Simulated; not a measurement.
# Ru2Al2Sm, revPBE +U with spin-orbit coupling: a self-consistent calculation at fixed positions

Program: an electronic-structure code (development build), plane waves with its own PAW datasets. The cell is a known structure type with other elements put in, at an estimated volume. It was generated, and needn't be a real material.

## Input

Lengths are in Å, energies in eV and positions fractional. Keys for the starting density, mixing and convergence are left out.

```yaml
crystal:
  lattice:
    - [2.059143, 3.566538, 0.0]
    - [-2.059143, 3.566538, 0.0]
    - [0.0, 0.0, 6.590801]
  atoms:
    - { symbol: Ru, position: [0.3333, 0.3334, 0.26545] }
    - { symbol: Ru, position: [0.6667, 0.6666, 0.73455] }
    - { symbol: Al, position: [0.3333, 0.3334, 0.6423] }
    - { symbol: Al, position: [0.6667, 0.6666, 0.3577] }
    - { symbol: Sm, position: [0.0, 0.0, 0.0] }
kpoints:
  mp_grid: { grid: [5, 5, 3], shift: [0.0, 0.0, 0.5] }
magnetization:
  noncollinear: true
  spin_orbit: true
scf:
  occupations: { method: fermi_dirac, width: 0.0415 }
hamiltonian:
  pseudopotentials: { kind: paw_fr }
  xc: revpbe
  hubbard:
    projectors: all-electron-ortho-atomic
    sites: [{ species: Ru, l: d, u_eff: 1.83 }]
basis:
  ecutwfc: 420
```

## Result

- Free energy: -21104.1172 eV per cell, -4220.8234 eV per atom (its zero depends on the PAW datasets)
- Energy extrapolated to zero smearing: -21104.0834 eV per cell
- Valence electrons: 54
- k-points at the start of the run: 24
- Spin: spinor wavefunctions, with every site's spin moment under 0.01 μB

Electrons near each atom are the smooth valence density's integral over a sphere (radii in Å: Ru 1.40, Al 1.40, Sm 1.40). The spheres may overlap, only waves up to 11 Å⁻¹ are summed, and the values aren't ionic charges.

| Atom | Electrons |
|---|---|
| Ru 1 | 15.41 |
| Ru 2 | 15.41 |
| Al 3 | 2.43 |
| Al 4 | 2.43 |
| Sm 5 | 13.76 |

Eigenvalues of the Hubbard occupation matrices (spin and orbital together):

- Ru 1 4d: 0.75 0.75 0.76 0.76 0.76 0.76 0.82 0.82 0.82 0.82
- Ru 2 4d: 0.75 0.75 0.76 0.76 0.76 0.76 0.82 0.82 0.82 0.82

Long-wave Fourier components of the smooth valence density, as its integral over the cell times exp(-iG·r), in electrons:

| h k l | d, Å | Re | Im |
|---|---|---|---|
| 0 0 1 | 6.591 | 8.18 | 0.00 |
| 0 1 0 | 3.567 | -2.05 | 0.00 |
| 1 0 0 | 3.567 | -2.03 | 0.00 |
| 1 1 0 | 3.567 | -2.03 | 0.00 |
| 0 0 2 | 3.295 | -11.6 | 0.00 |
| 0 1 1 | 3.137 | -6.31 | 0.00 |
| 0 1 -1 | 3.137 | 27.0 | 0.00 |
| 1 0 1 | 3.137 | -6.32 | 0.00 |
| 1 0 -1 | 3.137 | 27.0 | 0.00 |
| 1 1 1 | 3.137 | 27.0 | 0.00 |
| 1 1 -1 | 3.137 | -6.32 | 0.00 |
| 0 1 2 | 2.420 | 16.9 | 0.00 |
| 0 1 -2 | 2.420 | 11.9 | 0.00 |
| 1 0 2 | 2.420 | 16.9 | 0.00 |

A later search on this cell and these settings reached a state 687 meV per atom lower, so the state above isn't the ground state. An open f shell has many self-consistent states, and a run often ends in a higher one.
